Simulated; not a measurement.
# Ge2CaBa2, HSE06: a self-consistent calculation at fixed positions

Program: an electronic-structure code (development build), plane waves with its own PAW datasets. The cell is a known structure type with other elements put in, at an estimated volume. It was generated, and needn't be a real material.

## Input

Lengths are in Å, energies in eV and positions fractional. Keys for the starting density, mixing and convergence are left out.

```yaml
crystal:
  lattice:
    - [0.0, 4.882022, 0.0]
    - [4.882022, 0.0, 0.0]
    - [2.441011, 2.441011, -6.290967]
  atoms:
    - { symbol: Ge, position: [0.386, 0.386, 0.228] }
    - { symbol: Ge, position: [0.614, 0.614, 0.772] }
    - { symbol: Ca, position: [0.0, 0.0, 0.0] }
    - { symbol: Ba, position: [0.75, 0.25, 0.5] }
    - { symbol: Ba, position: [0.25, 0.75, 0.5] }
kpoints:
  mp_grid: { grid: [2, 2, 2], shift: [0, 0, 0] }
magnetization:
  spin_polarized: false
scf:
  occupations: { method: fermi_dirac, width: 0.0893 }
hamiltonian:
  pseudopotentials: { kind: paw }
  xc: hse06
basis:
  ecutwfc: 420
```

## Result

The hybrid ran on the mesh above. Its free energy and density were then corrected to a 4×4×3 mesh, by adding the change that a PBE run showed between the two meshes.

- Free energy: -22317.2114 eV per cell, -4463.4423 eV per atom (its zero depends on the PAW datasets)
- Valence electrons: 58
- k-points at the start of the run: 4
- Spin: not polarised

Electrons near each atom are the smooth valence density's integral over a sphere (radii in Å: Ge 1.40, Ca 1.40, Ba 1.40). The spheres may overlap, only waves up to 11 Å⁻¹ are summed, and the values aren't ionic charges.

| Atom | Electrons |
|---|---|
| Ge 1 | 12.91 |
| Ge 2 | 12.91 |
| Ca 3 | 8.27 |
| Ba 4 | 7.55 |
| Ba 5 | 7.55 |

Long-wave Fourier components of the smooth valence density, as its integral over the cell times exp(-iG·r), in electrons:

| h k l | d, Å | Re | Im |
|---|---|---|---|
| 0 0 1 | 6.291 | -3.24 | 0.00 |
| 0 1 0 | 4.551 | -10.5 | 0.00 |
| 0 1 1 | 4.551 | -10.5 | 0.00 |
| 1 0 0 | 4.551 | -10.5 | 0.00 |
| 1 0 1 | 4.551 | -10.5 | 0.00 |
| 1 1 1 | 3.452 | 18.4 | 0.00 |
| 1 -1 0 | 3.452 | 18.4 | 0.00 |
| 0 1 2 | 3.181 | 16.9 | 0.00 |
| 0 1 -1 | 3.181 | 16.9 | 0.00 |
| 1 0 2 | 3.181 | 16.9 | 0.00 |
| 1 0 -1 | 3.181 | 16.9 | 0.00 |
| 0 0 2 | 3.146 | -6.15 | 0.00 |
| 1 1 0 | 3.026 | 15.0 | 0.00 |
| 1 1 2 | 3.026 | 15.0 | 0.00 |

This state isn't known to be the ground state.
